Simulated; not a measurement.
# Li4N2Sn2O8, PBE: a self-consistent calculation at fixed positions

Program: an electronic-structure code (development build), plane waves with its own PAW datasets. The cell is a known structure type with other elements put in, at an estimated volume. It was generated, and needn't be a real material.

## Input

Lengths are in Å, energies in eV and positions fractional. Keys for the starting density, mixing and convergence are left out.

```yaml
crystal:
  lattice:
    - [4.859818, 0.0, 0.0]
    - [0.0, 5.140192, 0.0]
    - [-0.036667, 0.0, 6.365426]
  atoms:
    - { symbol: Li, position: [0.0, 0.162, 0.56] }
    - { symbol: Li, position: [0.5, 0.838, 0.06] }
    - { symbol: Li, position: [0.5, 0.325, 0.735] }
    - { symbol: Li, position: [0.0, 0.675, 0.235] }
    - { symbol: "N", position: [0.52, 0.33, 0.245] }
    - { symbol: "N", position: [0.02, 0.67, 0.745] }
    - { symbol: Sn, position: [0.0, 0.17, 0.0] }
    - { symbol: Sn, position: [0.5, 0.83, 0.5] }
    - { symbol: O, position: [0.355, 0.16, 0.05] }
    - { symbol: O, position: [0.855, 0.84, 0.55] }
    - { symbol: O, position: [0.42, 0.15, 0.455] }
    - { symbol: O, position: [0.92, 0.85, 0.955] }
    - { symbol: O, position: [0.42, 0.65, 0.235] }
    - { symbol: O, position: [0.92, 0.35, 0.735] }
    - { symbol: O, position: [0.845, 0.345, 0.205] }
    - { symbol: O, position: [0.345, 0.655, 0.705] }
kpoints:
  mp_grid: { grid: [4, 4, 3], shift: [0.0, 0.0, 0.5] }
magnetization:
  spin_polarized: false
scf:
  occupations: { method: fermi_dirac }
  lower_state_search: "off"
hamiltonian:
  pseudopotentials: { kind: paw }
  xc: pbe
basis:
  ecutwfc: 420
```

## Result

- Free energy: -18153.3661 eV per cell, -1134.5854 eV per atom (its zero depends on the PAW datasets)
- Energy extrapolated to zero smearing: -18153.2621 eV per cell
- Valence electrons: 98
- k-points at the start of the run: 21
- Spin: not polarised

Electrons near each atom are the smooth valence density's integral over a sphere (radii in Å: Li 1.40, N 1.02, Sn 1.40, O 0.95). The spheres may overlap, only waves up to 11 Å⁻¹ are summed, and the values aren't ionic charges.

| Atom | Electrons |
|---|---|
| Li 1 | 5.05 |
| Li 2 | 5.05 |
| Li 3 | 3.44 |
| Li 4 | 3.44 |
| N 5 | 4.62 |
| N 6 | 4.62 |
| Sn 7 | 14.41 |
| Sn 8 | 14.41 |
| O 9 | 5.86 |
| O 10 | 5.86 |
| O 11 | 5.89 |
| O 12 | 5.89 |
| O 13 | 5.78 |
| O 14 | 5.78 |
| O 15 | 5.87 |
| O 16 | 5.87 |

Long-wave Fourier components of the smooth valence density, as its integral over the cell times exp(-iG·r), in electrons:

| h k l | d, Å | Re | Im |
|---|---|---|---|
| 0 1 0 | 5.140 | 6.80 | 0.00 |
| 0 1 1 | 3.999 | -6.12 | -15.4 |
| 0 1 -1 | 3.999 | 6.12 | -15.4 |
| 1 0 -1 | 3.873 | 18.7 | -13.6 |
| 1 0 1 | 3.852 | 19.0 | 11.4 |
| 1 1 0 | 3.531 | 0.86 | -9.30 |
| 1 -1 0 | 3.531 | -0.86 | 9.30 |
| 0 0 2 | 3.183 | 8.16 | -11.0 |
| 1 1 -1 | 3.094 | 11.1 | -2.01 |
| 1 -1 -1 | 3.094 | 11.1 | -2.01 |
| 1 1 1 | 3.083 | 3.51 | -2.40 |
| 1 -1 1 | 3.083 | 3.51 | -2.40 |
| 0 1 2 | 2.706 | 29.5 | 2.61 |
| 0 1 -2 | 2.706 | 29.5 | -2.61 |

This state isn't known to be the ground state.
